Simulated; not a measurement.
# Tb2Ge4Co4, PBE: a self-consistent calculation at fixed positions

Program: an electronic-structure code (development build), plane waves with its own PAW datasets. The cell matches entry 1006158 of the Crystallography Open Database, at 1.009 times its volume per atom.

## Input

Lengths are in Å, energies in eV and positions fractional. Keys for the starting density, mixing and convergence are left out.

```yaml
crystal:
  lattice:
    - [0.0, 0.0, 10.11620888]
    - [-3.99382631, 3.99382631, 0.0]
    - [1.99691315, 1.99691315, -5.05810444]
  atoms:
    - { symbol: Tb, position: [0.0, 0.0, 0.0] }
    - { symbol: Tb, position: [0.5, 0.5, 0.0] }
    - { symbol: Ge, position: [0.3728, 0.0, 0.0] }
    - { symbol: Ge, position: [0.8728, 0.5, 0.0] }
    - { symbol: Ge, position: [0.1272, 0.5, 0.0] }
    - { symbol: Ge, position: [0.6272, 0.0, 0.0] }
    - { symbol: Co, position: [0.0, 0.75, 0.5] }
    - { symbol: Co, position: [0.5, 0.25, 0.5] }
    - { symbol: Co, position: [0.0, 0.25, 0.5] }
    - { symbol: Co, position: [0.5, 0.75, 0.5] }
kpoints:
  mp_grid: { grid: [4, 3, 6], shift: [0.5, 0.5, 0.5] }
magnetization:
  spin_polarized: true
scf:
  occupations: { method: fermi_dirac }
hamiltonian:
  pseudopotentials: { kind: paw }
  xc: pbe
basis:
  ecutwfc: 420
```

## Result

- Free energy: -57578.1087 eV per cell, -5757.8109 eV per atom (its zero depends on the PAW datasets)
- Energy extrapolated to zero smearing: -57577.8395 eV per cell
- Valence electrons: 162
- k-points at the start of the run: 24
- Spin: collinear
- Total spin moment of the cell: about 12.2 μB

Electrons near each atom are the smooth valence density's integral over a sphere (radii in Å: Tb 1.40, Ge 1.40, Co 1.39). The spheres may overlap, only waves up to 11 Å⁻¹ are summed, and the values aren't ionic charges. The spin moments are the program's own, from other spheres that don't overlap.

| Atom | Electrons | Spin moment, μB |
|---|---|---|
| Tb 1 | 16.74 | 5.86 |
| Tb 2 | 16.74 | 5.86 |
| Ge 3 | 13.39 | -0.01 |
| Ge 4 | 13.39 | -0.01 |
| Ge 5 | 13.39 | -0.01 |
| Ge 6 | 13.39 | -0.01 |
| Co 7 | 16.88 | 0.10 |
| Co 8 | 16.88 | 0.10 |
| Co 9 | 16.88 | 0.10 |
| Co 10 | 16.88 | 0.10 |

Long-wave Fourier components of the smooth valence density, as its integral over the cell times exp(-iG·r), in electrons:

| h k l | d, Å | Re | Im |
|---|---|---|---|
| 2 0 -1 | 5.058 | -31.2 | 0.00 |
| 1 1 0 | 3.715 | -3.44 | 0.00 |
| 1 1 -1 | 3.715 | -3.44 | 0.00 |
| 1 -1 0 | 3.715 | -3.44 | 0.00 |
| 1 -1 -1 | 3.715 | -3.44 | 0.00 |
| 0 2 0 | 2.824 | 10.3 | 0.00 |
| 0 0 1 | 2.824 | 10.3 | 0.00 |
| 3 1 -2 | 2.576 | 46.1 | 0.00 |
| 3 1 -1 | 2.576 | 46.1 | 0.00 |
| 3 -1 -2 | 2.576 | 46.1 | 0.00 |
| 3 -1 -1 | 2.576 | 46.1 | 0.00 |
| 4 0 -2 | 2.529 | 30.4 | 0.00 |
| 2 2 -1 | 2.466 | 63.3 | 0.00 |
| 2 -2 -1 | 2.466 | 63.3 | 0.00 |

This state isn't known to be the ground state. An open f shell has many self-consistent states, and a run often ends in a higher one.
